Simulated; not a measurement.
# TeRb2Cl6, PBE: a self-consistent calculation at fixed positions

Program: an electronic-structure code (development build), plane waves with its own PAW datasets. The cell matches entry 1010190 of the Crystallography Open Database, at 1.023 times its volume per atom.

## Input

Lengths are in Å, energies in eV and positions fractional. Keys for the starting density, mixing and convergence are left out.

```yaml
crystal:
  lattice:
    - [0.0, 5.15607, 5.15607]
    - [5.15607, 0.0, 5.15607]
    - [5.15607, 5.15607, 0.0]
  atoms:
    - { symbol: Te, position: [0.0, 0.0, 0.0] }
    - { symbol: Rb, position: [0.25, 0.25, 0.25] }
    - { symbol: Rb, position: [0.75, 0.75, 0.75] }
    - { symbol: Cl, position: [0.755, 0.245, 0.245] }
    - { symbol: Cl, position: [0.245, 0.755, 0.245] }
    - { symbol: Cl, position: [0.245, 0.755, 0.755] }
    - { symbol: Cl, position: [0.755, 0.245, 0.755] }
    - { symbol: Cl, position: [0.245, 0.245, 0.755] }
    - { symbol: Cl, position: [0.755, 0.755, 0.245] }
kpoints:
  mp_grid: { grid: [3, 3, 3], shift: [0.0, 0.0, 0.0] }
magnetization:
  spin_polarized: false
scf:
  occupations: { method: fermi_dirac, width: 0.0813 }
  lower_state_search: "off"
hamiltonian:
  pseudopotentials: { kind: paw }
  xc: pbe
basis:
  ecutwfc: 420
```

## Result

- Free energy: -20003.1352 eV per cell, -2222.5706 eV per atom (its zero depends on the PAW datasets)
- Energy extrapolated to zero smearing: -20003.1352 eV per cell
- Valence electrons: 76
- k-points at the start of the run: 4
- Spin: not polarised

Electrons near each atom are the smooth valence density's integral over a sphere (radii in Å: Te 1.40, Rb 1.40, Cl 1.28). The spheres may overlap, only waves up to 11 Å⁻¹ are summed, and the values aren't ionic charges.

| Atom | Electrons |
|---|---|
| Te 1 | 13.89 |
| Rb 2 | 7.43 |
| Rb 3 | 7.43 |
| Cl 4 | 6.20 |
| Cl 5 | 6.20 |
| Cl 6 | 6.20 |
| Cl 7 | 6.20 |
| Cl 8 | 6.20 |
| Cl 9 | 6.20 |

Long-wave Fourier components of the smooth valence density, as its integral over the cell times exp(-iG·r), in electrons:

| h k l | d, Å | Re | Im |
|---|---|---|---|
| 0 0 1 | 5.954 | 14.5 | 0.00 |
| 0 1 0 | 5.954 | 14.5 | 0.00 |
| 1 0 0 | 5.954 | 14.5 | 0.00 |
| 1 1 1 | 5.954 | 14.5 | 0.00 |
| 0 1 1 | 5.156 | 10.8 | 0.00 |
| 1 0 1 | 5.156 | 10.8 | 0.00 |
| 1 1 0 | 5.156 | 10.8 | 0.00 |
| 0 1 -1 | 3.646 | 12.0 | 0.00 |
| 1 0 -1 | 3.646 | 12.0 | 0.00 |
| 1 1 2 | 3.646 | 12.0 | 0.00 |
| 1 -1 0 | 3.646 | 12.0 | 0.00 |
| 1 2 1 | 3.646 | 12.0 | 0.00 |
| 2 1 1 | 3.646 | 12.0 | 0.00 |
| 0 1 2 | 3.109 | 9.23 | 0.00 |

This state isn't known to be the ground state.
